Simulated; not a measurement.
# FeLiRb2Br6, PBE: a self-consistent calculation at fixed positions

Program: an electronic-structure code (development build), plane waves with its own PAW datasets. The cell is a known structure type with other elements put in, at an estimated volume. It was generated, and needn't be a real material.

## Input

Lengths are in Å, energies in eV and positions fractional. Keys for the starting density, mixing and convergence are left out.

```yaml
crystal:
  lattice:
    - [0.0, 5.1642581, 5.1642581]
    - [5.1642581, 0.0, 5.1642581]
    - [5.1642581, 5.1642581, 0.0]
  atoms:
    - { symbol: Fe, position: [0.0, 0.0, 0.0], spin: 4.0 }
    - { symbol: Li, position: [0.5, 0.5, 0.5] }
    - { symbol: Rb, position: [0.25, 0.25, 0.25] }
    - { symbol: Rb, position: [0.75, 0.75, 0.75] }
    - { symbol: Br, position: [0.75366664, 0.24633336, 0.24633336] }
    - { symbol: Br, position: [0.24633336, 0.75366664, 0.75366664] }
    - { symbol: Br, position: [0.24633336, 0.75366664, 0.24633336] }
    - { symbol: Br, position: [0.75366664, 0.24633336, 0.75366664] }
    - { symbol: Br, position: [0.24633336, 0.24633336, 0.75366664] }
    - { symbol: Br, position: [0.75366664, 0.75366664, 0.24633336] }
kpoints:
  mp_grid: { grid: [3, 3, 3], shift: [0.0, 0.0, 0.0] }
magnetization:
  spin_polarized: true
scf:
  occupations: { method: fermi_dirac, width: 0.0342 }
hamiltonian:
  pseudopotentials: { kind: paw }
  xc: pbe
basis:
  ecutwfc: 420
```

## Result

- Free energy: -27930.6400 eV per cell, -2793.0640 eV per atom (its zero depends on the PAW datasets)
- Energy extrapolated to zero smearing: -27930.6391 eV per cell
- Valence electrons: 79
- k-points at the start of the run: 4
- Spin: collinear
- Total spin moment of the cell: about 5.0 μB

Electrons near each atom are the smooth valence density's integral over a sphere (radii in Å: Fe 1.40, Li 1.40, Rb 1.40, Br 1.40). The spheres may overlap, only waves up to 11 Å⁻¹ are summed, and the values aren't ionic charges. The spin moments are the program's own, from other spheres that don't overlap.

| Atom | Electrons | Spin moment, μB |
|---|---|---|
| Fe 1 | 15.09 | 3.78 |
| Li 2 | 2.71 | 0.04 |
| Rb 3 | 7.44 | 0.00 |
| Rb 4 | 7.44 | 0.00 |
| Br 5 | 6.12 | 0.12 |
| Br 6 | 6.12 | 0.12 |
| Br 7 | 6.12 | 0.12 |
| Br 8 | 6.12 | 0.12 |
| Br 9 | 6.12 | 0.12 |
| Br 10 | 6.12 | 0.12 |

Long-wave Fourier components of the smooth valence density, as its integral over the cell times exp(-iG·r), in electrons:

| h k l | d, Å | Re | Im |
|---|---|---|---|
| 0 0 1 | 5.963 | 12.6 | 0.00 |
| 0 1 0 | 5.963 | 12.6 | 0.00 |
| 1 0 0 | 5.963 | 12.6 | 0.00 |
| 1 1 1 | 5.963 | 12.6 | 0.00 |
| 0 1 1 | 5.164 | 13.4 | 0.00 |
| 1 0 1 | 5.164 | 13.4 | 0.00 |
| 1 1 0 | 5.164 | 13.4 | 0.00 |
| 0 1 -1 | 3.652 | 16.8 | 0.00 |
| 1 0 -1 | 3.652 | 16.8 | 0.00 |
| 1 1 2 | 3.652 | 16.8 | 0.00 |
| 1 2 1 | 3.652 | 16.8 | 0.00 |
| 1 -1 0 | 3.652 | 16.8 | 0.00 |
| 2 1 1 | 3.652 | 16.8 | 0.00 |
| 0 1 2 | 3.114 | 9.45 | 0.00 |

This state isn't known to be the ground state.
